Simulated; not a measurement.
# BiTe2Rb, r2SCAN: a self-consistent calculation at fixed positions

Program: an electronic-structure code (development build), plane waves with its own PAW datasets. The cell is a known structure type with other elements put in, at an estimated volume. It was generated, and needn't be a real material.

## Input

Lengths are in Å, energies in eV and positions fractional. Keys for the starting density, mixing and convergence are left out.

```yaml
crystal:
  lattice:
    - [1.325252, -4.576473, 0.0]
    - [1.325252, -2.096353, -4.068096]
    - [8.564513, 0.0, 0.0]
  atoms:
    - { symbol: Bi, position: [0.5, 0.5, 0.5] }
    - { symbol: Te, position: [0.75, 0.75, 0.75] }
    - { symbol: Te, position: [0.25, 0.25, 0.25] }
    - { symbol: Rb, position: [0.0, 0.0, 0.0] }
kpoints:
  mp_grid: { grid: [5, 5, 3], shift: [0.0, 0.0, 0.5] }
magnetization:
  spin_polarized: false
scf:
  occupations: { method: fermi_dirac, width: 0.0631 }
  lower_state_search: "off"
hamiltonian:
  pseudopotentials: { kind: paw }
  xc: r2scan
basis:
  ecutwfc: 500
```

## Result

- Free energy: -29680.8364 eV per cell, -7420.2091 eV per atom (its zero depends on the PAW datasets)
- Energy extrapolated to zero smearing: -29680.8364 eV per cell
- Valence electrons: 56
- k-points at the start of the run: 24
- Spin: not polarised

Electrons near each atom are the smooth valence density's integral over a sphere (radii in Å: Bi 1.40, Te 1.40, Rb 1.40). The spheres may overlap, only waves up to 11 Å⁻¹ are summed, and the values aren't ionic charges.

| Atom | Electrons |
|---|---|
| Bi 1 | 12.48 |
| Te 2 | 14.06 |
| Te 3 | 14.06 |
| Rb 4 | 7.51 |

Long-wave Fourier components of the smooth valence density, as the integral over the cell of the density times exp(-iG·r), in electrons:

| h k l | d, Å | Re | Im |
|---|---|---|---|
| 0 0 1 | 8.111 | -5.58 | 0.00 |
| 0 1 0 | 4.068 | -4.45 | 0.00 |
| 1 0 0 | 4.068 | -4.45 | 0.00 |
| 1 1 1 | 4.068 | -4.45 | 0.00 |
| 0 0 2 | 4.055 | -7.74 | 0.00 |
| 0 1 1 | 3.908 | -7.60 | 0.00 |
| 1 0 1 | 3.908 | -7.60 | 0.00 |
| 1 1 0 | 3.908 | -7.60 | 0.00 |
| 0 1 -1 | 3.415 | 34.5 | 0.00 |
| 1 0 -1 | 3.415 | 34.5 | 0.00 |
| 1 1 2 | 3.415 | 34.5 | 0.00 |
| 0 1 2 | 3.147 | -3.77 | 0.00 |
| 1 1 -1 | 3.147 | -3.77 | 0.00 |
| 1 0 2 | 3.147 | -3.77 | 0.00 |

This state isn't known to be the ground state.
